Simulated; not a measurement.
# ORh2, r2SCAN: a self-consistent calculation at fixed positions

Program: an electronic-structure code (development build), plane waves with its own PAW datasets. The cell is a known structure type with other elements put in, then strained and with its atoms displaced. It was generated, and needn't be a real material.

## Input

Lengths are in Å, energies in eV and positions fractional. Keys for the starting density, mixing and convergence are left out.

```yaml
crystal:
  lattice:
    - [1.295435, 2.365172, 0.043355]
    - [-1.461371, 2.460976, 0.038941]
    - [0.007099, 0.07642, 4.364249]
  atoms:
    - { symbol: O, position: [0.008017, 0.005176, 0.998952] }
    - { symbol: Rh, position: [0.332804, 0.369077, 0.228059] }
    - { symbol: Rh, position: [0.709535, 0.623665, 0.754558] }
kpoints:
  mp_grid: { grid: [8, 7, 4], shift: [0.5, 0.0, 0.0] }
magnetization:
  spin_polarized: false
scf:
  occupations: { method: fermi_dirac }
  lower_state_search: "off"
hamiltonian:
  pseudopotentials: { kind: paw }
  xc: r2scan
basis:
  ecutwfc: 500
```

## Result

- Free energy: -13392.2451 eV per cell, -4464.0817 eV per atom (its zero depends on the PAW datasets)
- Energy extrapolated to zero smearing: -13392.2115 eV per cell
- Valence electrons: 40
- k-points at the start of the run: 112
- Spin: not polarised

Electrons near each atom are the smooth valence density's integral over a sphere (radii in Å: O 0.95, Rh 1.40). The spheres may overlap, only waves up to 11 Å⁻¹ are summed, and the values aren't ionic charges.

| Atom | Electrons |
|---|---|
| O 1 | 6.23 |
| Rh 2 | 17.48 |
| Rh 3 | 17.31 |

Long-wave Fourier components of the smooth valence density, as its integral over the cell times exp(-iG·r), in electrons:

| h k l | d, Å | Re | Im |
|---|---|---|---|
| 0 0 1 | 4.362 | 7.19 | 0.16 |
| 0 1 0 | 2.464 | -8.68 | -0.41 |
| 1 1 0 | 2.408 | -3.21 | 0.45 |
| 1 0 0 | 2.321 | -2.65 | 0.64 |
| 0 0 2 | 2.181 | -11.6 | -1.60 |
| 0 1 1 | 2.158 | -8.33 | -0.99 |
| 1 1 1 | 2.140 | 16.2 | -0.97 |
| 0 1 -1 | 2.133 | 12.9 | -0.42 |
| 1 1 -1 | 2.078 | -10.2 | 1.94 |
| 1 0 1 | 2.067 | -10.3 | 0.93 |
| 1 0 -1 | 2.031 | 15.1 | -2.46 |
| 1 1 2 | 1.645 | 7.46 | -0.16 |
| 0 1 2 | 1.644 | 7.46 | 0.66 |
| 0 1 -2 | 1.622 | 9.63 | -0.75 |

This state isn't known to be the ground state.
